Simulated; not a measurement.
# Si4Ru2Pr2, PBE: a self-consistent calculation at fixed positions

Program: an electronic-structure code (development build), plane waves with its own PAW datasets. The cell matches entry 1533079 of the Crystallography Open Database, at 1.045 times its volume per atom.

## Input

Lengths are in Å, energies in eV and positions fractional. Keys for the starting density, mixing and convergence are left out.

```yaml
crystal:
  lattice:
    - [4.53700735, 0.0, 0.0]
    - [0.0, 4.11588053, 0.0]
    - [-1.78534436, 0.0, 8.20206907]
  symmetry: { detect: false, time_reversal: true }
  atoms:
    - { symbol: Si, position: [0.0336, 0.25, 0.0899] }
    - { symbol: Si, position: [0.9664, 0.75, 0.9101] }
    - { symbol: Ru, position: [0.1179, 0.25, 0.3877], spin: 2.0 }
    - { symbol: Ru, position: [0.8821, 0.75, 0.6123], spin: 2.0 }
    - { symbol: Pr, position: [0.4122, 0.25, 0.7988], spin: 2.0 }
    - { symbol: Pr, position: [0.5878, 0.75, 0.2012], spin: 2.0 }
    - { symbol: Si, position: [0.6697, 0.25, 0.4926] }
    - { symbol: Si, position: [0.3303, 0.75, 0.5074] }
kpoints:
  mp_grid: { grid: [4, 5, 3], shift: [0.5, 0.5, 0.5] }
magnetization:
  spin_polarized: true
scf:
  occupations: { method: cold, width: 0.0198 }
  lower_state_search: standard
hamiltonian:
  pseudopotentials: { kind: paw }
  xc: pbe
basis:
  ecutwfc: 420
```

## Result

- Free energy: -28176.0158 eV per cell, -3522.0020 eV per atom (its zero depends on the PAW datasets)
- Energy extrapolated to zero smearing: -28176.0160 eV per cell
- Valence electrons: 74
- k-points at the start of the run: 30
- Spin: collinear
- Total spin moment of the cell: about 4.3 μB

Electrons near each atom are the smooth valence density's integral over a sphere (radii in Å: Si 1.40, Ru 1.40, Pr 1.40). The spheres may overlap, only waves up to 11 Å⁻¹ are summed, and the values aren't ionic charges. The spin moments are the program's own, from other spheres that don't overlap.

| Atom | Electrons | Spin moment, μB |
|---|---|---|
| Si 1 | 3.39 | -0.01 |
| Si 2 | 3.39 | -0.01 |
| Ru 3 | 15.43 | -0.06 |
| Ru 4 | 15.43 | -0.07 |
| Pr 5 | 10.43 | 2.06 |
| Pr 6 | 10.43 | 2.06 |
| Si 7 | 3.89 | 0.00 |
| Si 8 | 3.89 | 0.00 |

Long-wave Fourier components of the smooth valence density, as its integral over the cell times exp(-iG·r), in electrons:

| h k l | d, Å | Re | Im |
|---|---|---|---|
| 0 0 1 | 8.202 | -16.8 | 0.00 |
| 1 0 0 | 4.433 | 6.30 | 0.00 |
| 1 0 -1 | 4.301 | -9.66 | 0.00 |
| 0 0 2 | 4.101 | -3.49 | 0.00 |
| 0 1 1 | 3.679 | -3.09 | 0.00 |
| 0 1 -1 | 3.679 | 3.08 | 0.00 |
| 1 0 1 | 3.593 | -14.9 | 0.00 |
| 1 0 -2 | 3.391 | -6.04 | 0.00 |
| 1 1 0 | 3.016 | -17.6 | 0.00 |
| 1 -1 0 | 3.016 | 17.6 | 0.00 |
| 1 1 -1 | 2.974 | 25.1 | 0.00 |
| 1 -1 -1 | 2.974 | -25.1 | 0.00 |
| 0 1 2 | 2.905 | 23.0 | 0.00 |
| 0 1 -2 | 2.905 | -23.0 | 0.00 |

This state isn't known to be the ground state. An open f shell has many self-consistent states, and a run often ends in a higher one.
